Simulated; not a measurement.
# Sn4CdAl2, r2SCAN with spin-orbit coupling: a self-consistent calculation at fixed positions

Program: an electronic-structure code (development build), plane waves with its own PAW datasets. The cell is a known structure type with other elements put in, at an estimated volume. It was generated, and needn't be a real material.

## Input

Lengths are in Å, energies in eV and positions fractional. Keys for the starting density, mixing and convergence are left out.

```yaml
crystal:
  lattice:
    - [0.0, 5.759441, 0.0]
    - [5.759441, 0.0, 0.0]
    - [2.879721, 2.879721, -5.849507]
  atoms:
    - { symbol: Sn, position: [0.375, 0.375, 0.75] }
    - { symbol: Sn, position: [0.625, 0.125, 0.25] }
    - { symbol: Sn, position: [0.875, 0.875, 0.75] }
    - { symbol: Sn, position: [0.125, 0.625, 0.25] }
    - { symbol: Cd, position: [0.0, 0.0, 0.0] }
    - { symbol: Al, position: [0.75, 0.25, 0.5] }
    - { symbol: Al, position: [0.5, 0.5, 0.0] }
kpoints:
  mp_grid: { grid: [4, 4, 3], shift: [0.5, 0.5, 0.0] }
magnetization:
  noncollinear: true
  spin_orbit: true
scf:
  occupations: { method: fermi_dirac, width: 0.0199 }
hamiltonian:
  pseudopotentials: { kind: paw_fr }
  xc: r2scan
basis:
  ecutwfc: 500
```

## Result

- Free energy: -33448.5982 eV per cell, -4778.3712 eV per atom (its zero depends on the PAW datasets)
- Energy extrapolated to zero smearing: -33448.5946 eV per cell
- Valence electrons: 82
- k-points at the start of the run: 24
- Spin: spinor wavefunctions, with every site's spin moment under 0.01 μB

Electrons near each atom are the smooth valence density's integral over a sphere (radii in Å: Sn 1.40, Cd 1.40, Al 1.40). The spheres may overlap, only waves up to 11 Å⁻¹ are summed, and the values aren't ionic charges.

| Atom | Electrons |
|---|---|
| Sn 1 | 12.41 |
| Sn 2 | 12.41 |
| Sn 3 | 12.41 |
| Sn 4 | 12.41 |
| Cd 5 | 19.23 |
| Al 6 | 2.39 |
| Al 7 | 2.39 |

Long-wave Fourier components of the smooth valence density, as its integral over the cell times exp(-iG·r), in electrons:

| h k l | d, Å | Re | Im |
|---|---|---|---|
| 0 0 1 | 5.849 | 17.8 | -0.01 |
| 0 1 0 | 5.167 | 15.4 | -1.76 |
| 0 1 1 | 5.167 | 15.4 | 1.75 |
| 1 0 0 | 5.167 | 15.5 | 1.76 |
| 1 0 1 | 5.167 | 15.5 | -1.76 |
| 1 1 1 | 4.072 | 15.9 | 0.00 |
| 1 -1 0 | 4.072 | 15.9 | 0.00 |
| 1 1 2 | 3.342 | 15.9 | -35.5 |
| 1 1 0 | 3.342 | 15.9 | 35.5 |
| 1 -1 1 | 3.342 | 15.9 | 35.5 |
| 1 -1 -1 | 3.342 | 15.9 | -35.5 |
| 0 1 2 | 3.229 | 13.4 | -0.74 |
| 0 1 -1 | 3.229 | 13.4 | 0.74 |
| 1 0 2 | 3.229 | 13.4 | 0.75 |

This state isn't known to be the ground state.
